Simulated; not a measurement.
# MnNi, PBE: a self-consistent calculation at fixed positions

Program: an electronic-structure code (development build), plane waves with its own PAW datasets. The cell is a known structure type with other elements put in, at an estimated volume, with no exact symmetry. It was generated, and needn't be a real material.

## Input

Lengths are in Å, energies in eV and positions fractional. Keys for the starting density, mixing and convergence are left out.

```yaml
crystal:
  lattice:
    - [2.9188299, 0.1387914, -0.03275861]
    - [0.10477485, 2.81050218, 0.03928869]
    - [-0.04915121, -0.04609755, 2.87622099]
  atoms:
    - { symbol: Mn, position: [0.986919214, 0.997896249, 0.995098109], spin: 4.39, spin_axis: [0.0, 0.0, 1.0] }
    - { symbol: Ni, position: [0.497695735, 0.504107477, 0.500265013], spin: 1.95, spin_axis: [0.88198, 0.0, -0.47129] }
kpoints:
  mp_grid: { grid: [6, 6, 6], shift: [0.0, 0.5, 0.0] }
magnetization:
  noncollinear: true
  spin_orbit: false
scf:
  occupations: { method: fermi_dirac }
hamiltonian:
  pseudopotentials: { kind: paw }
  xc: pbe
basis:
  ecutwfc: 420
```

## Result

The moments were held by a constraint that the input above leaves out: spin_locking {"lock_directions": true}.

- Free energy: -9738.2745 eV per cell, -4869.1373 eV per atom (its zero depends on the PAW datasets)
- Energy extrapolated to zero smearing: -9738.2258 eV per cell
- Valence electrons: 33
- k-points at the start of the run: 108
- Spin: spinor wavefunctions
- Total spin moment of the cell: about (0.0, 0.0, 3.4) μB

Electrons near each atom are the smooth valence density's integral over a sphere (radii in Å: Mn 1.40, Ni 1.38). The spheres may overlap, only waves up to 11 Å⁻¹ are summed, and the values aren't ionic charges. The spin moments are the program's own, under a smooth weight round each atom that overlaps its neighbours', so an atom can show some of a neighbour's spin and they needn't add up to the total.

| Atom | Electrons | Spin moment (x, y, z), μB |
|---|---|---|
| Mn 1 | 14.67 | 0.00, 0.00, 3.13 |
| Ni 2 | 17.94 | 0.00, 0.00, 0.13 |

Long-wave Fourier components of the smooth valence density, as the integral over the cell of the density times exp(-iG·r), in electrons:

| h k l | d, Å | Re | Im |
|---|---|---|---|
| 1 0 0 | 2.911 | -3.27 | 0.65 |
| 0 0 1 | 2.876 | -3.24 | 0.34 |
| 0 1 0 | 2.803 | -3.22 | 0.47 |
| 1 1 0 | 2.110 | 18.7 | 0.63 |
| 1 0 -1 | 2.076 | 18.5 | 0.57 |
| 1 0 1 | 2.017 | 18.0 | 0.98 |
| 0 1 -1 | 2.007 | 18.0 | -0.38 |
| 0 1 1 | 2.007 | 17.9 | 0.04 |
| 1 -1 0 | 1.939 | 17.4 | 0.91 |
| 1 1 -1 | 1.719 | -2.75 | 0.49 |
| 1 1 1 | 1.684 | -2.76 | 0.89 |
| 1 -1 -1 | 1.622 | -2.66 | -0.13 |
| 1 -1 1 | 1.593 | -2.66 | 0.24 |
| 2 0 0 | 1.455 | 12.4 | 1.03 |
